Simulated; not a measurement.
# Cr2O4H2Sc5As5, PBE: a self-consistent calculation at fixed positions

Program: an electronic-structure code (development build), plane waves with its own PAW datasets. The cell is a stack of two films. It was generated, and needn't be a real material.

## Input

Lengths are in Å, energies in eV and positions fractional. Keys for the starting density, mixing and convergence are left out.

```yaml
crystal:
  lattice:
    - [3.427654, -0.077933, 0.01428]
    - [-1.646335, -2.960914, -0.010643]
    - [0.115461, 0.032705, 27.365198]
  atoms:
    - { symbol: Cr, position: [0.722322, 0.05265, 0.042605] }
    - { symbol: Cr, position: [0.058814, 0.728072, 0.163744] }
    - { symbol: O, position: [0.059083, 0.722211, 0.021243] }
    - { symbol: O, position: [0.387241, 0.384587, 0.142702] }
    - { symbol: O, position: [0.386548, 0.389002, 0.076618] }
    - { symbol: O, position: [0.725109, 0.056337, 0.197508] }
    - { symbol: H, position: [0.391136, 0.39131, 0.099998] }
    - { symbol: H, position: [0.725019, 0.057984, 0.221044] }
    - { symbol: Sc, position: [0.339743, 0.396068, 0.296191] }
    - { symbol: Sc, position: [0.010361, 0.732432, 0.441723] }
    - { symbol: Sc, position: [0.670754, 0.067185, 0.588663] }
    - { symbol: Sc, position: [0.348142, 0.400918, 0.734517] }
    - { symbol: Sc, position: [0.010776, 0.737385, 0.881099] }
    - { symbol: As, position: [0.67404, 0.070183, 0.369135] }
    - { symbol: As, position: [0.339803, 0.396305, 0.514663] }
    - { symbol: As, position: [0.006082, 0.727951, 0.661258] }
    - { symbol: As, position: [0.679359, 0.070097, 0.807128] }
    - { symbol: As, position: [0.341332, 0.401888, 0.953574] }
kpoints:
  mp_grid: { grid: [6, 6, 1], shift: [0.0, 0.5, 0.0] }
magnetization:
  spin_polarized: false
scf:
  occupations: { method: fermi_dirac }
  lower_state_search: "off"
hamiltonian:
  pseudopotentials: { kind: paw }
  xc: pbe
basis:
  ecutwfc: 420
```

## Result

- Free energy: -44004.4169 eV per cell, -2444.6898 eV per atom (its zero depends on the PAW datasets)
- Energy extrapolated to zero smearing: -44004.1182 eV per cell
- Valence electrons: 184
- k-points at the start of the run: 18
- Spin: not polarised

Electrons near each atom are the smooth valence density's integral over a sphere (radii in Å: Cr 1.40, O 0.95, H 0.66, Sc 1.40, As 1.40). The spheres may overlap, only waves up to 11 Å⁻¹ are summed, and the values aren't ionic charges.

| Atom | Electrons |
|---|---|
| Cr 1 | 13.30 |
| Cr 2 | 13.32 |
| O 3 | 5.58 |
| O 4 | 5.75 |
| O 5 | 6.19 |
| O 6 | 6.16 |
| H 7 | 2.60 |
| H 8 | 2.37 |
| Sc 9 | 9.43 |
| Sc 10 | 9.54 |
| Sc 11 | 9.53 |
| Sc 12 | 9.54 |
| Sc 13 | 9.54 |
| As 14 | 14.12 |
| As 15 | 14.12 |
| As 16 | 14.13 |
| As 17 | 14.12 |
| As 18 | 13.83 |

Long-wave Fourier components of the smooth valence density, as its integral over the cell times exp(-iG·r), in electrons:

| h k l | d, Å | Re | Im |
|---|---|---|---|
| 0 0 1 | 27.364 | 9.49 | -0.02 |
| 0 0 2 | 13.682 | 10.0 | -7.70 |
| 0 0 3 | 9.121 | 0.16 | -11.3 |
| 0 0 4 | 6.841 | -5.56 | 0.30 |
| 0 0 5 | 5.473 | 7.73 | 8.21 |
| 0 0 6 | 4.561 | 23.8 | -6.01 |
| 0 0 7 | 3.909 | -10.8 | -8.52 |
| 0 0 8 | 3.421 | -15.6 | -23.0 |
| 0 0 9 | 3.041 | -24.7 | -3.59 |
| 1 0 0 | 3.034 | -3.94 | -2.05 |
| 1 0 1 | 3.017 | -0.56 | 0.86 |
| 1 0 -1 | 3.013 | 1.28 | -6.05 |
| 0 1 0 | 2.998 | -0.63 | -5.40 |
| 0 1 -1 | 2.981 | 2.00 | 0.99 |

This state isn't known to be the ground state.
